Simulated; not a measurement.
# O6CoReSr2, r2SCAN: a self-consistent calculation at fixed positions

Program: an electronic-structure code (development build), plane waves with its own PAW datasets. The cell is strained, with displaced atoms. It was generated, and needn't be a real material.

## Input

Lengths are in Å, energies in eV and positions fractional. Keys for the starting density, mixing and convergence are left out.

```yaml
crystal:
  lattice:
    - [-0.034296, 5.317478, -0.090223]
    - [5.592337, -0.034296, 0.000732]
    - [2.778498, 2.706071, -4.002032]
  atoms:
    - { symbol: O, position: [0.199349, 0.291131, 0.018143] }
    - { symbol: O, position: [0.287512, 0.794851, 0.9921] }
    - { symbol: O, position: [0.77452, 0.713674, 0.987775] }
    - { symbol: O, position: [0.691238, 0.221426, 0.014406] }
    - { symbol: Co, position: [0.997046, 0.996061, 0.008818] }
    - { symbol: Re, position: [0.536322, 0.499895, 0.971253] }
    - { symbol: Sr, position: [0.730086, 0.248663, 0.520007] }
    - { symbol: Sr, position: [0.251414, 0.753755, 0.495782] }
    - { symbol: O, position: [0.260323, 0.266167, 0.452798] }
    - { symbol: O, position: [0.763159, 0.748608, 0.49391] }
kpoints:
  mp_grid: { grid: [4, 4, 5], shift: [0.5, 0.5, 0.0] }
magnetization:
  spin_polarized: false
scf:
  occupations: { method: cold, width: 0.0114 }
  lower_state_search: "off"
hamiltonian:
  pseudopotentials: { kind: paw }
  xc: r2scan
basis:
  ecutwfc: 500
```

## Result

- Free energy: -26539.4160 eV per cell, -2653.9416 eV per atom (its zero depends on the PAW datasets)
- Energy extrapolated to zero smearing: -26539.4161 eV per cell
- Valence electrons: 88
- k-points at the start of the run: 40
- Spin: not polarised

Electrons near each atom are the smooth valence density's integral over a sphere (radii in Å: O 0.95, Co 1.39, Re 1.40, Sr 1.40). The spheres may overlap, only waves up to 11 Å⁻¹ are summed, and the values aren't ionic charges.

| Atom | Electrons |
|---|---|
| O 1 | 5.77 |
| O 2 | 5.74 |
| O 3 | 5.86 |
| O 4 | 5.92 |
| Co 5 | 17.10 |
| Re 6 | 15.20 |
| Sr 7 | 8.10 |
| Sr 8 | 8.09 |
| O 9 | 5.77 |
| O 10 | 5.81 |

Long-wave Fourier components of the smooth valence density, as its integral over the cell times exp(-iG·r), in electrons:

| h k l | d, Å | Re | Im |
|---|---|---|---|
| 0 1 1 | 4.566 | 1.93 | -2.45 |
| 0 1 0 | 4.566 | 3.07 | 0.31 |
| 1 0 1 | 4.481 | 1.07 | -0.29 |
| 1 0 0 | 4.345 | 2.54 | 2.40 |
| 0 0 1 | 3.956 | 22.2 | -0.46 |
| 1 -1 0 | 3.877 | 20.7 | -3.72 |
| 1 1 1 | 3.829 | 20.9 | -0.73 |
| 1 -1 1 | 2.803 | 19.0 | -2.38 |
| 0 2 1 | 2.796 | 21.4 | 2.74 |
| 1 1 2 | 2.785 | 19.1 | -2.52 |
| 1 -1 -1 | 2.736 | 17.0 | -0.06 |
| 1 1 0 | 2.719 | 17.4 | -0.19 |
| 2 0 1 | 2.658 | 19.8 | -3.37 |
| 1 0 2 | 2.394 | 6.51 | -1.35 |

This state isn't known to be the ground state.
